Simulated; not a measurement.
# I8Au2Li2, r2SCAN: a self-consistent calculation at fixed positions

Program: an electronic-structure code (development build), plane waves with its own PAW datasets. The cell is a crystal's, with a point defect. It was generated, and needn't be a real material.

## Input

Lengths are in Å, energies in eV and positions fractional. Keys for the starting density, mixing and convergence are left out.

```yaml
crystal:
  lattice:
    - [11.524508, -0.092139, 6.017627]
    - [0.008279, 4.367614, -0.08164]
    - [-3.670917, -0.120981, 5.872622]
  atoms:
    - { symbol: I, position: [0.116281, 0.981532, 0.311542] }
    - { symbol: I, position: [0.382431, 0.489095, 0.191399] }
    - { symbol: I, position: [0.887056, 0.022846, 0.691903] }
    - { symbol: I, position: [0.620961, 0.525652, 0.808169] }
    - { symbol: I, position: [0.001488, 0.987048, 0.000995] }
    - { symbol: Au, position: [0.501435, 0.500457, 0.503483] }
    - { symbol: I, position: [0.140847, 0.330894, 0.836223] }
    - { symbol: Au, position: [0.360506, 0.830103, 0.668248] }
    - { symbol: I, position: [0.855129, 0.666417, 0.165202] }
    - { symbol: I, position: [0.636448, 0.159802, 0.33046] }
    - { symbol: Li, position: [0.000155, 0.499858, 0.496595] }
    - { symbol: Li, position: [0.497754, 0.001749, 0.995843] }
kpoints:
  mp_grid: { grid: [2, 4, 3], shift: [0.5, 0.0, 0.0] }
magnetization:
  spin_polarized: false
scf:
  occupations: { method: cold, width: 0.0169 }
  lower_state_search: "off"
hamiltonian:
  pseudopotentials: { kind: paw }
  xc: r2scan
basis:
  ecutwfc: 500
```

## Result

- Free energy: -86962.2154 eV per cell, -7246.8513 eV per atom (its zero depends on the PAW datasets)
- Energy extrapolated to zero smearing: -86962.2154 eV per cell
- Valence electrons: 180
- k-points at the start of the run: 12
- Spin: not polarised

Electrons near each atom are the smooth valence density's integral over a sphere (radii in Å: I 1.40, Au 1.40, Li 1.40). The spheres may overlap, only waves up to 11 Å⁻¹ are summed, and the values aren't ionic charges.

| Atom | Electrons |
|---|---|
| I 1 | 15.24 |
| I 2 | 15.13 |
| I 3 | 15.25 |
| I 4 | 15.15 |
| I 5 | 15.35 |
| Au 6 | 17.96 |
| I 7 | 15.14 |
| Au 8 | 17.69 |
| I 9 | 15.13 |
| I 10 | 15.11 |
| Li 11 | 2.44 |
| Li 12 | 2.45 |

Long-wave Fourier components of the smooth valence density, as the integral over the cell of the density times exp(-iG·r), in electrons:

| h k l | d, Å | Re | Im |
|---|---|---|---|
| 1 0 0 | 12.961 | -3.57 | -1.51 |
| 0 0 1 | 6.902 | -2.68 | 2.06 |
| 2 0 0 | 6.480 | 30.8 | 1.09 |
| 1 0 -1 | 6.298 | 26.1 | 1.80 |
| 1 0 1 | 5.904 | 33.3 | 0.16 |
| 2 0 -1 | 4.919 | -1.30 | -0.96 |
| 2 0 1 | 4.551 | -5.48 | -0.67 |
| 0 1 0 | 4.365 | -0.77 | 3.95 |
| 3 0 0 | 4.320 | 0.40 | -1.37 |
| 1 -1 0 | 4.158 | 42.3 | 0.59 |
| 1 1 0 | 4.116 | 43.8 | -2.72 |
| 3 0 -1 | 3.797 | 25.1 | -3.78 |
| 0 1 -1 | 3.750 | 1.01 | -0.11 |
| 2 -1 0 | 3.649 | 35.6 | 0.27 |

This state isn't known to be the ground state.
